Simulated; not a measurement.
# Rh4Zr4Sc3S3, PBE: a self-consistent calculation at fixed positions

Program: an electronic-structure code (development build), plane waves with its own PAW datasets. The cell is a stack of two films. It was generated, and needn't be a real material.

## Input

Lengths are in Å, energies in eV and positions fractional. Keys for the starting density, mixing and convergence are left out.

```yaml
crystal:
  lattice:
    - [3.49939, 0.03409, 0.010216]
    - [-0.03409, -3.529701, 0.01969]
    - [0.061672, -0.118863, 21.337194]
  atoms:
    - { symbol: Rh, position: [0.885008, 0.655552, 0.110784] }
    - { symbol: Rh, position: [0.778069, 0.68145, 0.236797] }
    - { symbol: Rh, position: [0.844458, 0.647831, 0.376769] }
    - { symbol: Rh, position: [0.844114, 0.656114, 0.518378] }
    - { symbol: Zr, position: [0.356997, 0.124703, 0.037337] }
    - { symbol: Zr, position: [0.351796, 0.150526, 0.175008] }
    - { symbol: Zr, position: [0.371001, 0.163954, 0.311593] }
    - { symbol: Zr, position: [0.310659, 0.094981, 0.446405] }
    - { symbol: Sc, position: [0.501228, 0.94831, 0.639178] }
    - { symbol: Sc, position: [0.003846, 0.422223, 0.787042] }
    - { symbol: Sc, position: [0.473126, 0.940113, 0.91892] }
    - { symbol: S, position: [0.010921, 0.382225, 0.644089] }
    - { symbol: S, position: [0.482419, 0.898592, 0.781545] }
    - { symbol: S, position: [0.028078, 0.408512, 0.925634] }
kpoints:
  mp_grid: { grid: [5, 5, 1], shift: [0.5, 0.5, 0.0] }
magnetization:
  spin_polarized: false
scf:
  occupations: { method: fermi_dirac }
  lower_state_search: "off"
hamiltonian:
  pseudopotentials: { kind: paw }
  xc: pbe
basis:
  ecutwfc: 420
```

## Result

- Free energy: -51472.8371 eV per cell, -3676.6312 eV per atom (its zero depends on the PAW datasets)
- Energy extrapolated to zero smearing: -51472.6672 eV per cell
- Valence electrons: 167
- k-points at the start of the run: 13
- Spin: not polarised

Electrons near each atom are the smooth valence density's integral over a sphere (radii in Å: Rh 1.40, Zr 1.40, Sc 1.40, S 1.32). The spheres may overlap, only waves up to 11 Å⁻¹ are summed, and the values aren't ionic charges.

| Atom | Electrons |
|---|---|
| Rh 1 | 16.34 |
| Rh 2 | 16.42 |
| Rh 3 | 16.34 |
| Rh 4 | 16.05 |
| Zr 5 | 10.07 |
| Zr 6 | 10.22 |
| Zr 7 | 10.12 |
| Zr 8 | 10.01 |
| Sc 9 | 9.77 |
| Sc 10 | 9.74 |
| Sc 11 | 10.00 |
| S 12 | 5.57 |
| S 13 | 5.57 |
| S 14 | 5.59 |

Long-wave Fourier components of the smooth valence density, as its integral over the cell times exp(-iG·r), in electrons:

| h k l | d, Å | Re | Im |
|---|---|---|---|
| 0 0 1 | 21.336 | -5.40 | -28.3 |
| 0 0 2 | 10.668 | -1.60 | -0.99 |
| 0 0 3 | 7.112 | -8.64 | -4.18 |
| 0 0 4 | 5.334 | -5.74 | 2.09 |
| 0 0 5 | 4.267 | -1.60 | 2.77 |
| 0 0 6 | 3.556 | -5.76 | 7.88 |
| 0 1 0 | 3.529 | -2.63 | 19.8 |
| 1 0 0 | 3.499 | 4.84 | 14.7 |
| 0 1 1 | 3.488 | 16.5 | -4.04 |
| 0 1 -1 | 3.475 | -5.14 | -14.7 |
| 1 0 1 | 3.456 | 5.26 | -14.3 |
| 1 0 -1 | 3.449 | -17.2 | -8.40 |
| 0 1 2 | 3.362 | 9.27 | 2.43 |
| 0 1 -2 | 3.339 | 1.37 | 3.07 |

This state isn't known to be the ground state.
